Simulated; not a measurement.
# Ho2Si4Co2, PBE: a self-consistent calculation at fixed positions

Program: an electronic-structure code (development build), plane waves with its own PAW datasets. The cell is strained, with displaced atoms. It was generated, and needn't be a real material.

## Input

Lengths are in Å, energies in eV and positions fractional. Keys for the starting density, mixing and convergence are left out.

```yaml
crystal:
  lattice:
    - [3.995654, -0.002416, -0.029036]
    - [2.002758, -7.994205, 0.011676]
    - [0.028756, 0.012709, -3.93244]
  atoms:
    - { symbol: Ho, position: [0.100014, 0.781401, 0.767618] }
    - { symbol: Ho, position: [0.900166, 0.207468, 0.236481] }
    - { symbol: Si, position: [0.29727, 0.496269, 0.272818] }
    - { symbol: Si, position: [0.7754, 0.510716, 0.714934] }
    - { symbol: Si, position: [0.449505, 0.089588, 0.758046] }
    - { symbol: Si, position: [0.52512, 0.916896, 0.22833] }
    - { symbol: Co, position: [0.68232, 0.63616, 0.277832] }
    - { symbol: Co, position: [0.3625, 0.367301, 0.730199] }
kpoints:
  mp_grid: { grid: [5, 3, 5], shift: [0.0, 0.0, 0.0] }
magnetization:
  spin_polarized: false
scf:
  occupations: { method: fermi_dirac }
  lower_state_search: "off"
hamiltonian:
  pseudopotentials: { kind: paw }
  xc: pbe
basis:
  ecutwfc: 420
```

## Result

- Free energy: -35434.1993 eV per cell, -4429.2749 eV per atom (its zero depends on the PAW datasets)
- Energy extrapolated to zero smearing: -35433.5159 eV per cell
- Valence electrons: 92
- k-points at the start of the run: 38
- Spin: not polarised

Electrons near each atom are the smooth valence density's integral over a sphere (radii in Å: Ho 1.40, Si 1.40, Co 1.39). The spheres may overlap, only waves up to 11 Å⁻¹ are summed, and the values aren't ionic charges.

| Atom | Electrons |
|---|---|
| Ho 1 | 19.05 |
| Ho 2 | 19.03 |
| Si 3 | 4.09 |
| Si 4 | 4.13 |
| Si 5 | 3.64 |
| Si 6 | 3.62 |
| Co 7 | 17.52 |
| Co 8 | 17.43 |

Long-wave Fourier components of the smooth valence density, as its integral over the cell times exp(-iG·r), in electrons:

| h k l | d, Å | Re | Im |
|---|---|---|---|
| 0 1 0 | 7.993 | -13.6 | 0.58 |
| 0 2 0 | 3.996 | -26.2 | -2.21 |
| 0 0 1 | 3.932 | -1.50 | 0.06 |
| 1 1 0 | 3.877 | 12.7 | 1.76 |
| 1 0 0 | 3.875 | 6.58 | 1.88 |
| 0 1 -1 | 3.537 | 11.6 | 1.23 |
| 0 1 1 | 3.519 | -3.04 | -1.42 |
| 1 2 0 | 3.199 | 8.62 | -4.81 |
| 1 -1 0 | 3.195 | 13.2 | -3.22 |
| 0 2 -1 | 2.812 | 31.7 | 1.06 |
| 0 2 1 | 2.794 | -35.7 | 0.33 |
| 1 0 1 | 2.782 | 37.5 | -3.54 |
| 1 1 1 | 2.778 | -35.5 | 3.13 |
| 1 1 -1 | 2.744 | 40.9 | -1.63 |

This state isn't known to be the ground state.
